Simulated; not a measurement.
# S7SeY4K2Cu2, PBE: a self-consistent calculation at fixed positions

Program: an electronic-structure code (development build), plane waves with its own PAW datasets. The cell is a crystal's, with a point defect. It was generated, and needn't be a real material.

## Input

Lengths are in Å, energies in eV and positions fractional. Keys for the starting density, mixing and convergence are left out.

```yaml
crystal:
  lattice:
    - [3.913582, -0.023697, -0.035892]
    - [1.996846, -6.590952, -0.012009]
    - [0.124274, 0.012162, -13.708779]
  atoms:
    - { symbol: S, position: [0.225888, 0.468898, 0.364967] }
    - { symbol: S, position: [0.72033, 0.522911, 0.883713] }
    - { symbol: S, position: [0.731621, 0.554259, 0.610044] }
    - { symbol: Se, position: [0.273862, 0.492386, 0.100302] }
    - { symbol: "Y", position: [0.3896, 0.262415, 0.936685] }
    - { symbol: "Y", position: [0.631271, 0.724368, 0.454008] }
    - { symbol: "Y", position: [0.591817, 0.740781, 0.061974] }
    - { symbol: "Y", position: [0.373535, 0.25969, 0.571619] }
    - { symbol: S, position: [0.010045, 0.022911, 0.007059] }
    - { symbol: S, position: [0.063665, 0.005919, 0.515757] }
    - { symbol: K, position: [0.112384, 0.794993, 0.737778] }
    - { symbol: K, position: [0.909684, 0.233461, 0.255056] }
    - { symbol: S, position: [0.440858, 0.082408, 0.759011] }
    - { symbol: S, position: [0.561129, 0.864904, 0.225037] }
    - { symbol: Cu, position: [0.813441, 0.339656, 0.755693] }
    - { symbol: Cu, position: [0.183476, 0.662721, 0.241519] }
kpoints:
  mp_grid: { grid: [5, 3, 2], shift: [0.0, 0.5, 0.5] }
magnetization:
  spin_polarized: false
scf:
  occupations: { method: fermi_dirac }
  lower_state_search: "off"
hamiltonian:
  pseudopotentials: { kind: paw }
  xc: pbe
basis:
  ecutwfc: 420
```

## Result

- Free energy: -43526.9249 eV per cell, -2720.4328 eV per atom (its zero depends on the PAW datasets)
- Energy extrapolated to zero smearing: -43526.9056 eV per cell
- Valence electrons: 158
- k-points at the start of the run: 15
- Spin: not polarised

Electrons near each atom are the smooth valence density's integral over a sphere (radii in Å: S 1.32, Se 1.40, Y 1.40, K 1.40, Cu 1.40). The spheres may overlap, only waves up to 11 Å⁻¹ are summed, and the values aren't ionic charges.

| Atom | Electrons |
|---|---|
| S 1 | 5.49 |
| S 2 | 5.56 |
| S 3 | 5.51 |
| Se 4 | 15.47 |
| Y 5 | 8.96 |
| Y 6 | 8.91 |
| Y 7 | 9.19 |
| Y 8 | 8.85 |
| S 9 | 5.43 |
| S 10 | 5.46 |
| K 11 | 7.95 |
| K 12 | 7.89 |
| S 13 | 5.39 |
| S 14 | 5.51 |
| Cu 15 | 18.66 |
| Cu 16 | 19.02 |

Long-wave Fourier components of the smooth valence density, as its integral over the cell times exp(-iG·r), in electrons:

| h k l | d, Å | Re | Im |
|---|---|---|---|
| 0 0 1 | 13.707 | 10.7 | -4.03 |
| 0 0 2 | 6.854 | -19.4 | -14.7 |
| 0 1 0 | 6.579 | -30.6 | 0.97 |
| 0 1 -1 | 5.936 | -39.5 | -9.55 |
| 0 1 1 | 5.926 | 23.5 | 7.26 |
| 0 1 -2 | 4.751 | 3.12 | -5.77 |
| 0 1 2 | 4.741 | 17.2 | 6.49 |
| 0 0 3 | 4.569 | -6.68 | -5.94 |
| 1 1 0 | 3.763 | 10.9 | 3.00 |
| 0 1 -3 | 3.756 | 1.54 | -11.1 |
| 0 1 3 | 3.749 | 4.49 | 3.01 |
| 1 0 0 | 3.738 | 0.66 | -11.4 |
| 1 1 1 | 3.645 | 26.2 | 8.55 |
| 1 0 1 | 3.623 | -30.8 | -8.44 |

This state isn't known to be the ground state.
